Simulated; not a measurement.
# Pb2F2Br2, PBE: a self-consistent calculation at fixed positions

Program: an electronic-structure code (development build), plane waves with its own PAW datasets. The cell is a slab in vacuum. It was generated, and needn't be a real material.

## Input

Lengths are in Å, energies in eV and positions fractional. Keys for the starting density, mixing and convergence are left out.

```yaml
crystal:
  lattice:
    - [4.164839, 0.0, 0.0]
    - [-0.172491, 7.525434, 0.0]
    - [0.0, 0.0, 14.598557]
  atoms:
    - { symbol: Pb, position: [0.524301, 0.198234, 0.058598] }
    - { symbol: Pb, position: [0.03132, 0.802165, 0.197868] }
    - { symbol: F, position: [0.987776, 0.022552, 0.081857] }
    - { symbol: F, position: [0.550133, 0.006102, 0.234572] }
    - { symbol: Br, position: [0.498571, 0.6378, 0.075381] }
    - { symbol: Br, position: [0.054002, 0.387054, 0.207435] }
kpoints:
  mp_grid: { grid: [4, 3, 1], shift: [0.0, 0.5, 0.0] }
magnetization:
  spin_polarized: false
scf:
  occupations: { method: fermi_dirac }
  lower_state_search: "off"
hamiltonian:
  pseudopotentials: { kind: paw }
  xc: pbe
basis:
  ecutwfc: 420
```

## Result

- Free energy: -30998.3694 eV per cell, -5166.3949 eV per atom (its zero depends on the PAW datasets)
- Energy extrapolated to zero smearing: -30998.3693 eV per cell
- Valence electrons: 56
- k-points at the start of the run: 7
- Spin: not polarised

Electrons near each atom are the smooth valence density's integral over a sphere (radii in Å: Pb 1.40, F 0.96, Br 1.40). The spheres may overlap, only waves up to 11 Å⁻¹ are summed, and the values aren't ionic charges.

| Atom | Electrons |
|---|---|
| Pb 1 | 11.67 |
| Pb 2 | 11.75 |
| F 3 | 6.66 |
| F 4 | 6.60 |
| Br 5 | 6.06 |
| Br 6 | 6.00 |

Long-wave Fourier components of the smooth valence density, as the integral over the cell of the density times exp(-iG·r), in electrons:

| h k l | d, Å | Re | Im |
|---|---|---|---|
| 0 0 1 | 14.599 | 31.4 | -37.7 |
| 0 1 0 | 7.525 | 12.7 | -0.50 |
| 0 0 2 | 7.299 | -5.61 | -30.8 |
| 0 1 1 | 6.689 | 10.5 | -13.4 |
| 0 1 -1 | 6.689 | 2.51 | 4.44 |
| 0 1 2 | 5.239 | -1.84 | -16.7 |
| 0 1 -2 | 5.239 | -1.98 | -4.10 |
| 0 0 3 | 4.866 | -8.57 | -5.24 |
| 1 0 0 | 4.164 | -0.08 | 0.49 |
| 0 1 3 | 4.086 | -9.13 | -9.54 |
| 0 1 -3 | 4.086 | 7.70 | -8.36 |
| 1 0 1 | 4.004 | -4.06 | -3.55 |
| 1 0 -1 | 4.004 | -3.14 | 5.37 |
| 0 2 0 | 3.763 | -2.42 | -2.12 |

This state isn't known to be the ground state.
